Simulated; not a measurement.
# MgGe2, HSE06: a self-consistent calculation at fixed positions

Program: an electronic-structure code (development build), plane waves with its own PAW datasets. The cell is a known structure type with other elements put in, then strained and with its atoms displaced. It was generated, and needn't be a real material.

## Input

Lengths are in Å, energies in eV and positions fractional. Keys for the starting density, mixing and convergence are left out.

```yaml
crystal:
  lattice:
    - [1.915333, 3.15337, -0.031928]
    - [-1.98068, 3.191098, -0.092195]
    - [0.068719, -0.081714, 4.256704]
  atoms:
    - { symbol: Mg, position: [0.038969, 0.972243, 0.01324] }
    - { symbol: Ge, position: [0.346728, 0.336053, 0.512045] }
    - { symbol: Ge, position: [0.634007, 0.626799, 0.49643] }
kpoints:
  mp_grid: { grid: [3, 3, 3], shift: [0, 0, 0] }
magnetization:
  spin_polarized: false
scf:
  occupations: { method: fermi_dirac }
hamiltonian:
  pseudopotentials: { kind: paw }
  xc: hse06
basis:
  ecutwfc: 420
```

## Result

The hybrid ran on the mesh above. Its free energy and density were then corrected to a 6×5×4 mesh, by adding the change that a PBE run showed between the two meshes.

- Free energy: -10511.3113 eV per cell, -3503.7704 eV per atom (its zero depends on the PAW datasets)
- Valence electrons: 38
- k-points at the start of the run: 14
- Spin: not polarised

Electrons near each atom are the smooth valence density's integral over a sphere (radii in Å: Mg 1.40, Ge 1.40). The spheres may overlap, only waves up to 11 Å⁻¹ are summed, and the values aren't ionic charges.

| Atom | Electrons |
|---|---|
| Mg 1 | 8.87 |
| Ge 2 | 14.01 |
| Ge 3 | 14.02 |

Long-wave Fourier components of the smooth valence density, as its integral over the cell times exp(-iG·r), in electrons:

| h k l | d, Å | Re | Im |
|---|---|---|---|
| 0 0 1 | 4.253 | -14.7 | -0.07 |
| 0 1 0 | 3.347 | -5.24 | -0.18 |
| 1 0 0 | 3.290 | -5.57 | -2.57 |
| 1 1 0 | 3.170 | 2.43 | -1.38 |
| 0 1 -1 | 2.692 | 16.8 | 3.20 |
| 1 0 1 | 2.610 | 18.0 | -1.74 |
| 1 0 -1 | 2.594 | 16.8 | -0.17 |
| 1 1 -1 | 2.590 | 11.5 | 1.11 |
| 0 1 1 | 2.572 | 17.9 | 1.63 |
| 1 1 1 | 2.496 | 9.63 | -0.50 |
| 0 0 2 | 2.126 | 21.1 | -1.80 |
| 1 -1 0 | 1.947 | 19.4 | -3.11 |
| 1 2 0 | 1.873 | 17.5 | 4.21 |
| 2 1 0 | 1.843 | 17.1 | 1.18 |

This state isn't known to be the ground state.
